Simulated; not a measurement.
# V4Cl4O4, PBE: a self-consistent calculation at fixed positions

Program: an electronic-structure code (development build), plane waves with its own PAW datasets. The cell is strained, with displaced atoms. It was generated, and needn't be a real material.

## Input

Lengths are in Å, energies in eV and positions fractional. Keys for the starting density, mixing and convergence are left out.

```yaml
crystal:
  lattice:
    - [3.74833, 3.29075, 0.009546]
    - [-3.733056, 3.273255, 0.002178]
    - [0.00771, 0.014051, 7.939883]
  atoms:
    - { symbol: V, position: [0.246748, 0.265121, 0.117482] }
    - { symbol: V, position: [0.787992, 0.778198, 0.148542] }
    - { symbol: V, position: [0.71296, 0.250779, 0.885935] }
    - { symbol: V, position: [0.2678, 0.763448, 0.886583] }
    - { symbol: Cl, position: [0.004987, 0.048044, 0.335707] }
    - { symbol: Cl, position: [0.50619, 0.530336, 0.352962] }
    - { symbol: Cl, position: [0.463976, 0.003224, 0.68999] }
    - { symbol: Cl, position: [0.993629, 0.525749, 0.696347] }
    - { symbol: O, position: [0.00271, 0.997443, 0.967632] }
    - { symbol: O, position: [0.510604, 0.516662, 0.934625] }
    - { symbol: O, position: [0.480425, 0.036842, 0.033666] }
    - { symbol: O, position: [0.991057, 0.494332, 0.067552] }
kpoints:
  mp_grid: { grid: [4, 4, 3], shift: [0.5, 0.5, 0.0] }
magnetization:
  spin_polarized: false
scf:
  occupations: { method: fermi_dirac }
  lower_state_search: "off"
hamiltonian:
  pseudopotentials: { kind: paw }
  xc: pbe
basis:
  ecutwfc: 420
```

## Result

- Free energy: -18245.5880 eV per cell, -1520.4657 eV per atom (its zero depends on the PAW datasets)
- Energy extrapolated to zero smearing: -18245.2987 eV per cell
- Valence electrons: 104
- k-points at the start of the run: 24
- Spin: not polarised

Electrons near each atom are the smooth valence density's integral over a sphere (radii in Å: V 1.40, Cl 1.28, O 0.95). The spheres may overlap, only waves up to 11 Å⁻¹ are summed, and the values aren't ionic charges.

| Atom | Electrons |
|---|---|
| V 1 | 12.92 |
| V 2 | 12.46 |
| V 3 | 13.03 |
| V 4 | 13.06 |
| Cl 5 | 6.34 |
| Cl 6 | 6.23 |
| Cl 7 | 6.40 |
| Cl 8 | 6.31 |
| O 9 | 5.73 |
| O 10 | 5.77 |
| O 11 | 5.82 |
| O 12 | 5.73 |

Long-wave Fourier components of the smooth valence density, as its integral over the cell times exp(-iG·r), in electrons:

| h k l | d, Å | Re | Im |
|---|---|---|---|
| 0 0 1 | 7.940 | 44.3 | -0.72 |
| 1 0 0 | 4.946 | -0.69 | -1.58 |
| 0 1 0 | 4.923 | 1.44 | -0.73 |
| 1 0 1 | 4.205 | 1.55 | -8.09 |
| 1 0 -1 | 4.190 | -2.30 | 4.81 |
| 0 1 1 | 4.186 | 1.42 | -2.70 |
| 0 1 -1 | 4.181 | 2.36 | -1.92 |
| 0 0 2 | 3.970 | 6.22 | 2.71 |
| 1 -1 0 | 3.741 | 0.51 | -3.43 |
| 1 -1 1 | 3.386 | 1.39 | -35.9 |
| 1 -1 -1 | 3.381 | -6.91 | 29.9 |
| 1 1 0 | 3.282 | 0.15 | 1.22 |
| 1 0 2 | 3.102 | -3.11 | -11.3 |
| 0 1 2 | 3.092 | 0.51 | -4.45 |

This state isn't known to be the ground state.
